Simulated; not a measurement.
# NiZnCdO2, CAM-B3LYP: a self-consistent calculation at fixed positions

Program: an electronic-structure code (development build), plane waves with its own PAW datasets. The cell is a crystal's, with a point defect. It was generated, and needn't be a real material.

## Input

Lengths are in Å, energies in eV and positions fractional. Keys for the starting density, mixing and convergence are left out.

```yaml
crystal:
  lattice:
    - [3.050321, -0.01069, -0.031674]
    - [-1.534418, 2.497671, 0.048559]
    - [-1.615156, 0.939796, 7.923945]
  atoms:
    - { symbol: Ni, position: [0.971301, 0.987316, 0.000393], spin: 2.0 }
    - { symbol: Zn, position: [0.233989, 0.78606, 0.647573], spin: 0.0 }
    - { symbol: Cd, position: [0.789194, 0.211625, 0.358565], spin: 0.0 }
    - { symbol: O, position: [0.372193, 0.612556, 0.124113], spin: 0.0 }
    - { symbol: O, position: [0.603494, 0.351079, 0.868671], spin: 0.0 }
kpoints:
  mp_grid: { grid: [7, 7, 3], shift: [0, 0, 0] }
magnetization:
  spin_polarized: true
scf:
  occupations: { method: fermi_dirac, width: 0.0149 }
hamiltonian:
  pseudopotentials: { kind: paw }
  xc: cam_b3lyp
basis:
  ecutwfc: 420
```

## Result

- Free energy: -18586.0931 eV per cell, -3717.2186 eV per atom (its zero depends on the PAW datasets)
- Energy extrapolated to zero smearing: -18586.0930 eV per cell
- Valence electrons: 62
- k-points at the start of the run: 74
- Spin: collinear
- Total spin moment of the cell: about 1.9 μB

Electrons near each atom are the smooth valence density's integral over a sphere (radii in Å: Ni 1.38, Zn 1.40, Cd 1.40, O 0.95). The spheres may overlap, only waves up to 11 Å⁻¹ are summed, and the values aren't ionic charges. The spin moments are the program's own, from other spheres that don't overlap.

| Atom | Electrons | Spin moment, μB |
|---|---|---|
| Ni 1 | 18.18 | 1.60 |
| Zn 2 | 11.00 | 0.01 |
| Cd 3 | 18.76 | 0.01 |
| O 4 | 5.72 | 0.09 |
| O 5 | 5.68 | 0.07 |

Long-wave Fourier components of the smooth valence density, as its integral over the cell times exp(-iG·r), in electrons:

| h k l | d, Å | Re | Im |
|---|---|---|---|
| 0 0 1 | 7.894 | 6.70 | -5.36 |
| 0 0 2 | 3.947 | 8.92 | 6.03 |
| 0 0 3 | 2.631 | 24.4 | -3.36 |
| 1 -1 -1 | 2.603 | 11.6 | -2.85 |
| 1 0 0 | 2.577 | 10.0 | 5.73 |
| 1 0 -1 | 2.536 | -5.41 | 1.17 |
| 1 -1 0 | 2.531 | -5.17 | 4.31 |
| 0 1 0 | 2.471 | 11.4 | -3.53 |
| 0 1 1 | 2.451 | -4.73 | 2.87 |
| 1 -1 -2 | 2.416 | 15.8 | 4.56 |
| 1 0 1 | 2.372 | 16.3 | -2.59 |
| 1 0 -2 | 2.279 | 32.6 | 0.23 |
| 0 1 -1 | 2.275 | 15.4 | 3.39 |
| 1 -1 1 | 2.255 | 32.3 | 1.23 |

This state isn't known to be the ground state.
